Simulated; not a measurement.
# NiTiSb, a composed functional: a self-consistent calculation at fixed positions

Program: an electronic-structure code (development build), plane waves with its own PAW datasets. The cell matches entry 1539550 of the Crystallography Open Database, at 1.002 times its volume per atom.

## Input

Lengths are in Å, energies in eV and positions fractional. Keys for the starting density, mixing and convergence are left out.

```yaml
crystal:
  lattice:
    - [0.0, 2.940526, 2.940526]
    - [2.940526, 0.0, 2.940526]
    - [2.940526, 2.940526, 0.0]
  atoms:
    - { symbol: Ni, position: [0.0, 0.0, 0.0] }
    - { symbol: Ti, position: [0.25, 0.25, 0.25] }
    - { symbol: Sb, position: [0.75, 0.75, 0.75] }
kpoints:
  mp_grid: { grid: [5, 5, 5], shift: [0.0, 0.0, 0.0] }
magnetization:
  spin_polarized: false
scf:
  occupations: { method: fermi_dirac }
  lower_state_search: "off"
hamiltonian:
  pseudopotentials: { kind: paw }
  xc: { exchange: r2scan, correlation: pbesol }
basis:
  ecutwfc: 500
```

## Result

- Free energy: -14867.7136 eV per cell, -4955.9045 eV per atom (its zero depends on the PAW datasets)
- Energy extrapolated to zero smearing: -14867.6694 eV per cell
- Valence electrons: 45
- k-points at the start of the run: 10
- Spin: not polarised

Electrons near each atom are the smooth valence density's integral over a sphere (radii in Å: Ni 1.38, Ti 1.40, Sb 1.40). The spheres may overlap, only waves up to 11 Å⁻¹ are summed, and the values aren't ionic charges.

| Atom | Electrons |
|---|---|
| Ni 1 | 18.19 |
| Ti 2 | 10.99 |
| Sb 3 | 13.50 |

Long-wave Fourier components of the smooth valence density, as its integral over the cell times exp(-iG·r), in electrons:

| h k l | d, Å | Re | Im |
|---|---|---|---|
| 0 0 1 | 3.395 | 14.5 | 1.83 |
| 0 1 0 | 3.395 | 14.5 | 1.83 |
| 1 0 0 | 3.395 | 14.5 | 1.83 |
| 1 1 1 | 3.395 | 14.5 | -1.83 |
| 0 1 1 | 2.941 | -2.33 | 0.00 |
| 1 0 1 | 2.941 | -2.33 | 0.00 |
| 1 1 0 | 2.941 | -2.33 | 0.00 |
| 1 -1 0 | 2.079 | 22.0 | 0.00 |
| 0 1 -1 | 2.079 | 22.0 | 0.00 |
| 1 0 -1 | 2.079 | 22.0 | 0.00 |
| 1 1 2 | 2.079 | 22.0 | 0.00 |
| 1 2 1 | 2.079 | 22.0 | 0.00 |
| 2 1 1 | 2.079 | 22.0 | 0.00 |
| 1 -1 1 | 1.773 | 9.30 | 0.92 |

This state isn't known to be the ground state.
